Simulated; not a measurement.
# H2, r2SCAN: a self-consistent calculation at fixed positions

Program: an electronic-structure code (development build), plane waves with its own PAW datasets. The cell is a crystal's, with a point defect. It was generated, and needn't be a real material.

## Input

Lengths are in Å, energies in eV and positions fractional. Keys for the starting density, mixing and convergence are left out.

```yaml
crystal:
  lattice:
    - [0.03784, 2.522984, 2.534423]
    - [2.578336, 0.022952, 2.549311]
    - [2.566528, 2.526064, 0.03476]
  atoms:
    - { symbol: H, position: [0.264045, 0.259927, 0.274915] }
    - { symbol: H, position: [0.747137, 0.786126, 0.761134] }
kpoints:
  mp_grid: { grid: [6, 6, 6], shift: [0.5, 0.0, 0.5] }
magnetization:
  spin_polarized: false
scf:
  occupations: { method: fermi_dirac }
  lower_state_search: "off"
hamiltonian:
  pseudopotentials: { kind: paw }
  xc: r2scan
basis:
  ecutwfc: 500
```

## Result

- Free energy: -26.8046 eV per cell, -13.4023 eV per atom (its zero depends on the PAW datasets)
- Energy extrapolated to zero smearing: -26.7920 eV per cell
- Valence electrons: 2
- k-points at the start of the run: 108
- Spin: not polarised

Electrons near each atom are the smooth valence density's integral over a sphere (radii in Å: H 0.66). The spheres may overlap, only waves up to 11 Å⁻¹ are summed, and the values aren't ionic charges.

| Atom | Electrons |
|---|---|
| H 1 | 0.38 |
| H 2 | 0.38 |

Long-wave Fourier components of the smooth valence density, as its integral over the cell times exp(-iG·r), in electrons:

| h k l | d, Å | Re | Im |
|---|---|---|---|
| 0 1 0 | 2.923 | 0.11 | -0.02 |
| 0 0 1 | 2.905 | -0.06 | 0.01 |
| 1 0 0 | 2.900 | -0.07 | 0.00 |
| 0 1 1 | 2.553 | -0.79 | 0.21 |
| 1 1 0 | 2.524 | -0.79 | 0.14 |
| 1 0 1 | 2.513 | -0.77 | 0.12 |
| 1 2 1 | 1.813 | 0.41 | -0.19 |
| 1 1 2 | 1.800 | 0.41 | -0.17 |
| 2 1 1 | 1.788 | 0.41 | -0.14 |
| 1 -1 0 | 1.782 | 0.43 | 0.05 |
| 1 0 -1 | 1.778 | 0.43 | 0.03 |
| 0 1 -1 | 1.774 | 0.42 | -0.01 |
| 0 2 1 | 1.538 | -0.04 | 0.02 |
| 2 1 2 | 1.528 | -0.03 | 0.02 |

This state isn't known to be the ground state.
